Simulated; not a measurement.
# S4Rb2Fe2, PBE: a self-consistent calculation at fixed positions

Program: an electronic-structure code (development build), plane waves with its own PAW datasets. The cell is a known structure type with other elements put in, at an estimated volume. It was generated, and needn't be a real material.

## Input

Lengths are in Å, energies in eV and positions fractional. Keys for the starting density, mixing and convergence are left out.

```yaml
crystal:
  lattice:
    - [0.0, 0.0, 5.92015]
    - [6.852026, 0.0, 0.0]
    - [3.426013, 5.936595, -2.960075]
  atoms:
    - { symbol: S, position: [0.865, 0.085, 0.23] }
    - { symbol: S, position: [0.635, 0.915, 0.77] }
    - { symbol: S, position: [0.135, 0.315, 0.77] }
    - { symbol: S, position: [0.365, 0.685, 0.23] }
    - { symbol: Rb, position: [0.28, 0.72, 0.56] }
    - { symbol: Rb, position: [0.72, 0.28, 0.44] }
    - { symbol: Fe, position: [0.0, 0.0, 0.0] }
    - { symbol: Fe, position: [0.5, 0.0, 0.0] }
kpoints:
  mp_grid: { grid: [4, 3, 3], shift: [0.5, 0.0, 0.5] }
magnetization:
  spin_polarized: false
scf:
  occupations: { method: fermi_dirac }
  lower_state_search: "off"
hamiltonian:
  pseudopotentials: { kind: paw }
  xc: pbe
basis:
  ecutwfc: 420
```

## Result

- Free energy: -19104.1772 eV per cell, -2388.0221 eV per atom (its zero depends on the PAW datasets)
- Energy extrapolated to zero smearing: -19103.9628 eV per cell
- Valence electrons: 74
- k-points at the start of the run: 12
- Spin: not polarised

Electrons near each atom are the smooth valence density's integral over a sphere (radii in Å: S 1.32, Rb 1.40, Fe 1.40). The spheres may overlap, only waves up to 11 Å⁻¹ are summed, and the values aren't ionic charges.

| Atom | Electrons |
|---|---|
| S 1 | 5.23 |
| S 2 | 5.23 |
| S 3 | 5.23 |
| S 4 | 5.23 |
| Rb 5 | 7.59 |
| Rb 6 | 7.59 |
| Fe 7 | 15.34 |
| Fe 8 | 15.29 |

Long-wave Fourier components of the smooth valence density, as its integral over the cell times exp(-iG·r), in electrons:

| h k l | d, Å | Re | Im |
|---|---|---|---|
| 0 0 1 | 5.937 | 18.2 | 0.00 |
| 0 1 0 | 5.935 | 30.7 | 0.00 |
| 0 1 1 | 5.935 | 30.7 | 0.00 |
| 1 0 0 | 5.298 | -2.49 | 0.00 |
| 1 0 -1 | 5.298 | -2.49 | 0.00 |
| 1 1 0 | 4.480 | 12.2 | 0.00 |
| 1 -1 -1 | 4.480 | 12.2 | 0.00 |
| 1 1 1 | 3.576 | -9.47 | -12.8 |
| 1 1 -1 | 3.576 | -9.47 | 12.8 |
| 1 -1 0 | 3.576 | -9.47 | 12.8 |
| 1 -1 -2 | 3.576 | -9.47 | -12.8 |
| 0 1 -1 | 3.427 | 27.0 | 0.00 |
| 0 1 2 | 3.427 | 27.0 | 0.00 |
| 0 2 1 | 3.426 | 23.8 | 0.00 |

This state isn't known to be the ground state.
